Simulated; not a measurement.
# Li2Be2B2O6, PBE: a self-consistent calculation at fixed positions

Program: an electronic-structure code (development build), plane waves with its own PAW datasets. The cell is disordered. It was generated, and needn't be a real material.

## Input

Lengths are in Å, energies in eV and positions fractional. Keys for the starting density, mixing and convergence are left out.

```yaml
crystal:
  lattice:
    - [4.50773, -0.261887, -0.760526]
    - [-0.193434, 5.130369, 0.337969]
    - [-0.413452, 0.205151, 4.706029]
  atoms:
    - { symbol: Li, position: [0.011433, 0.715353, 0.586529] }
    - { symbol: Li, position: [0.422937, 0.46721, 0.318914] }
    - { symbol: Be, position: [0.478524, 0.910413, 0.467254] }
    - { symbol: Be, position: [0.524086, 0.603568, 0.839455] }
    - { symbol: B, position: [0.886694, 0.451244, 0.194339] }
    - { symbol: B, position: [0.073923, 0.097371, 0.275361] }
    - { symbol: O, position: [0.088989, 0.768641, 0.06127] }
    - { symbol: O, position: [0.820872, 0.355582, 0.807026] }
    - { symbol: O, position: [0.810657, 0.193433, 0.494357] }
    - { symbol: O, position: [0.699577, 0.88869, 0.155922] }
    - { symbol: O, position: [0.81711, 0.978235, 0.82182] }
    - { symbol: O, position: [0.535726, 0.202828, 0.022065] }
kpoints:
  mp_grid: { grid: [4, 4, 4], shift: [0.0, 0.5, 0.0] }
magnetization:
  spin_polarized: false
scf:
  occupations: { method: fermi_dirac }
  lower_state_search: "off"
hamiltonian:
  pseudopotentials: { kind: paw }
  xc: pbe
basis:
  ecutwfc: 420
```

## Result

- Free energy: -4288.8786 eV per cell, -357.4066 eV per atom (its zero depends on the PAW datasets)
- Energy extrapolated to zero smearing: -4288.7841 eV per cell
- Valence electrons: 52
- k-points at the start of the run: 32
- Spin: not polarised

Electrons near each atom are the smooth valence density's integral over a sphere (radii in Å: Li 1.40, Be 1.31, B 1.15, O 0.95). The spheres may overlap, only waves up to 11 Å⁻¹ are summed, and the values aren't ionic charges.

| Atom | Electrons |
|---|---|
| Li 1 | 3.07 |
| Li 2 | 3.06 |
| Be 3 | 1.99 |
| Be 4 | 1.75 |
| B 5 | 2.56 |
| B 6 | 2.42 |
| O 7 | 5.46 |
| O 8 | 5.47 |
| O 9 | 5.53 |
| O 10 | 5.50 |
| O 11 | 5.46 |
| O 12 | 5.40 |

Long-wave Fourier components of the smooth valence density, as its integral over the cell times exp(-iG·r), in electrons:

| h k l | d, Å | Re | Im |
|---|---|---|---|
| 0 1 0 | 5.097 | 7.07 | -3.52 |
| 0 0 1 | 4.556 | 8.67 | -1.71 |
| 1 0 0 | 4.415 | 5.36 | 16.4 |
| 1 0 -1 | 3.648 | 3.20 | -2.30 |
| 0 1 1 | 3.557 | 6.17 | 2.38 |
| 1 -1 0 | 3.477 | -6.81 | 0.84 |
| 0 1 -1 | 3.256 | -0.54 | 3.83 |
| 1 1 0 | 3.213 | 7.37 | 10.3 |
| 1 -1 -1 | 3.180 | -0.41 | -2.21 |
| 1 0 1 | 2.841 | -6.97 | 4.92 |
| 1 1 -1 | 2.791 | -5.18 | 3.29 |
| 0 2 0 | 2.548 | -5.47 | 4.47 |
| 1 1 1 | 2.486 | -0.90 | 9.29 |
| 1 -1 1 | 2.478 | -0.45 | -8.27 |

This state isn't known to be the ground state.
